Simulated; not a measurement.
# Sm4Tl, a composed functional: a self-consistent calculation at fixed positions

Program: an electronic-structure code (development build), plane waves with its own PAW datasets. The cell is a crystal's, with a point defect. It was generated, and needn't be a real material.

## Input

Lengths are in Å, energies in eV and positions fractional. Keys for the starting density, mixing and convergence are left out.

```yaml
crystal:
  lattice:
    - [5.527141, -0.000703, -0.00216]
    - [-2.764179, 4.787675, -3.5e-05]
    - [-0.002692, -0.001604, 6.881745]
  atoms:
    - { symbol: Sm, position: [0.307668, 0.64845, 0.728289] }
    - { symbol: Sm, position: [0.670226, 0.388738, 0.254556] }
    - { symbol: Tl, position: [0.700712, 0.364307, 0.768105] }
    - { symbol: Sm, position: [0.045716, 0.034464, 0.037283] }
    - { symbol: Sm, position: [0.966989, 0.994577, 0.493984] }
kpoints:
  mp_grid: { grid: [4, 4, 3], shift: [0.0, 0.0, 0.5] }
magnetization:
  spin_polarized: false
scf:
  occupations: { method: fermi_dirac }
  lower_state_search: standard
hamiltonian:
  pseudopotentials: { kind: paw }
  xc: { exchange: r2scan, correlation: pbe }
basis:
  ecutwfc: 500
```

## Result

- Free energy: -44464.4609 eV per cell, -8892.8922 eV per atom (its zero depends on the PAW datasets)
- Energy extrapolated to zero smearing: -44464.2433 eV per cell
- Valence electrons: 77
- k-points at the start of the run: 26
- Spin: not polarised

Electrons near each atom are the smooth valence density's integral over a sphere (radii in Å: Sm 1.40, Tl 1.40). The spheres may overlap, only waves up to 11 Å⁻¹ are summed, and the values aren't ionic charges.

| Atom | Electrons |
|---|---|
| Sm 1 | 13.72 |
| Sm 2 | 13.71 |
| Tl 3 | 11.44 |
| Sm 4 | 13.74 |
| Sm 5 | 13.76 |

Long-wave Fourier components of the smooth valence density, as its integral over the cell times exp(-iG·r), in electrons:

| h k l | d, Å | Re | Im |
|---|---|---|---|
| 0 0 1 | 6.882 | -1.37 | 7.46 |
| 1 -1 0 | 4.787 | 9.88 | -9.01 |
| 0 1 0 | 4.787 | 0.80 | -7.77 |
| 1 0 0 | 4.786 | 10.3 | 7.85 |
| 1 0 -1 | 3.931 | -10.4 | 0.96 |
| 0 1 -1 | 3.931 | 9.10 | 2.45 |
| 1 -1 -1 | 3.931 | 12.1 | 6.69 |
| 1 -1 1 | 3.929 | -11.8 | -15.4 |
| 0 1 1 | 3.929 | -9.22 | -11.1 |
| 1 0 1 | 3.928 | 10.1 | -7.11 |
| 0 0 2 | 3.441 | -8.83 | -3.83 |
| 1 0 -2 | 2.795 | 28.2 | -3.11 |
| 0 1 -2 | 2.795 | 27.6 | 5.08 |
| 1 -1 -2 | 2.795 | 20.9 | 10.1 |

This state isn't known to be the ground state.
